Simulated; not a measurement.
# MgTb, PBE: a self-consistent calculation at fixed positions

Program: an electronic-structure code (development build), plane waves with its own PAW datasets. The cell is a known structure type with other elements put in, then strained and with its atoms displaced. It was generated, and needn't be a real material.

## Input

Lengths are in Å, energies in eV and positions fractional. Keys for the starting density, mixing and convergence are left out.

```yaml
crystal:
  lattice:
    - [3.446627, 0.075784, -0.002012]
    - [0.075784, 3.537728, 0.03723]
    - [-0.002012, 0.03723, 3.561451]
  atoms:
    - { symbol: Mg, position: [0.620321, 0.554315, 0.589862] }
    - { symbol: Tb, position: [0.893933, 0.056978, 0.046559] }
kpoints:
  mp_grid: { grid: [5, 5, 5], shift: [0.0, 0.5, 0.5] }
magnetization:
  spin_polarized: false
scf:
  occupations: { method: fermi_dirac }
  lower_state_search: "off"
hamiltonian:
  pseudopotentials: { kind: paw }
  xc: pbe
basis:
  ecutwfc: 420
```

## Result

- Free energy: -11860.6894 eV per cell, -5930.3447 eV per atom (its zero depends on the PAW datasets)
- Energy extrapolated to zero smearing: -11860.3086 eV per cell
- Valence electrons: 29
- k-points at the start of the run: 63
- Spin: not polarised

Electrons near each atom are the smooth valence density's integral over a sphere (radii in Å: Mg 1.40, Tb 1.40). The spheres may overlap, only waves up to 11 Å⁻¹ are summed, and the values aren't ionic charges.

| Atom | Electrons |
|---|---|
| Mg 1 | 9.34 |
| Tb 2 | 17.14 |

Long-wave Fourier components of the smooth valence density, as its integral over the cell times exp(-iG·r), in electrons:

| h k l | d, Å | Re | Im |
|---|---|---|---|
| 0 0 1 | 3.561 | 6.05 | 0.35 |
| 0 1 0 | 3.535 | 4.98 | -2.01 |
| 1 0 0 | 3.444 | 4.58 | 13.2 |
| 0 1 1 | 2.535 | 12.0 | -11.2 |
| 1 1 0 | 2.522 | 12.5 | -2.72 |
| 0 1 -1 | 2.483 | 16.1 | 0.78 |
| 1 0 -1 | 2.478 | 12.0 | 6.89 |
| 1 0 1 | 2.473 | 10.8 | -2.60 |
| 1 -1 0 | 2.415 | 10.8 | 5.71 |
| 1 1 1 | 2.071 | 8.69 | 5.91 |
| 1 1 -1 | 2.045 | 1.64 | 7.45 |
| 1 -1 -1 | 2.013 | -3.69 | 6.74 |
| 1 -1 1 | 1.984 | 2.56 | 9.85 |
| 0 0 2 | 1.780 | 7.73 | -8.37 |

This state isn't known to be the ground state.
